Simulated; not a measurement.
# W4Zr2, a composed functional: a self-consistent calculation at fixed positions

Program: an electronic-structure code (development build), plane waves with its own PAW datasets. The cell is strained, with displaced atoms. It was generated, and needn't be a real material.

## Input

Lengths are in Å, energies in eV and positions fractional. Keys for the starting density, mixing and convergence are left out.

```yaml
crystal:
  lattice:
    - [0.02301, 3.876273, 3.810226]
    - [3.78326, 0.05229, 3.780945]
    - [3.834333, 3.898065, 0.001218]
  atoms:
    - { symbol: W, position: [0.55879, 0.662976, 0.621829] }
    - { symbol: W, position: [0.065972, 0.640671, 0.684906] }
    - { symbol: W, position: [0.609128, 0.608463, 0.181546] }
    - { symbol: W, position: [0.626437, 0.112635, 0.622098] }
    - { symbol: Zr, position: [0.968844, 0.027119, 0.984096] }
    - { symbol: Zr, position: [0.308035, 0.248939, 0.246251] }
kpoints:
  mp_grid: { grid: [2, 3, 2], shift: [0, 0, 0] }
magnetization:
  spin_polarized: false
scf:
  occupations: { method: fermi_dirac, width: 0.0769 }
hamiltonian:
  pseudopotentials: { kind: paw }
  xc: { preset: r2scan0, exx: 0.217 }
basis:
  ecutwfc: 500
```

## Result

The hybrid ran on the mesh above. Its free energy and density were then corrected to a 4×4×4 mesh, by adding the change that an r2SCAN run showed between the two meshes.

- Free energy: -49961.6792 eV per cell, -8326.9465 eV per atom (its zero depends on the PAW datasets)
- Valence electrons: 80
- k-points at the start of the run: 8
- Spin: not polarised

Electrons near each atom are the smooth valence density's integral over a sphere (radii in Å: W 1.40, Zr 1.40). The spheres may overlap, only waves up to 11 Å⁻¹ are summed, and the values aren't ionic charges.

| Atom | Electrons |
|---|---|
| W 1 | 12.80 |
| W 2 | 12.73 |
| W 3 | 12.81 |
| W 4 | 12.76 |
| Zr 5 | 9.96 |
| Zr 6 | 10.01 |

Long-wave Fourier components of the smooth valence density, as its integral over the cell times exp(-iG·r), in electrons:

| h k l | d, Å | Re | Im |
|---|---|---|---|
| 1 1 1 | 4.437 | -6.07 | -2.87 |
| 0 0 1 | 4.435 | -6.03 | 6.75 |
| 1 0 0 | 4.402 | -10.0 | 7.15 |
| 0 1 0 | 4.357 | -3.64 | 6.62 |
| 1 0 1 | 3.860 | 6.65 | 5.33 |
| 0 1 1 | 3.797 | -4.89 | 0.17 |
| 1 1 0 | 3.795 | 0.86 | 2.76 |
| 1 1 2 | 2.733 | 10.2 | -1.01 |
| 2 1 1 | 2.717 | 10.2 | -7.05 |
| 0 1 -1 | 2.695 | 10.2 | -4.65 |
| 1 0 -1 | 2.694 | 11.7 | -6.39 |
| 1 -1 0 | 2.681 | 8.83 | 1.43 |
| 1 2 1 | 2.674 | 9.76 | -4.29 |
| 2 1 2 | 2.337 | 7.42 | -7.80 |

This state isn't known to be the ground state.
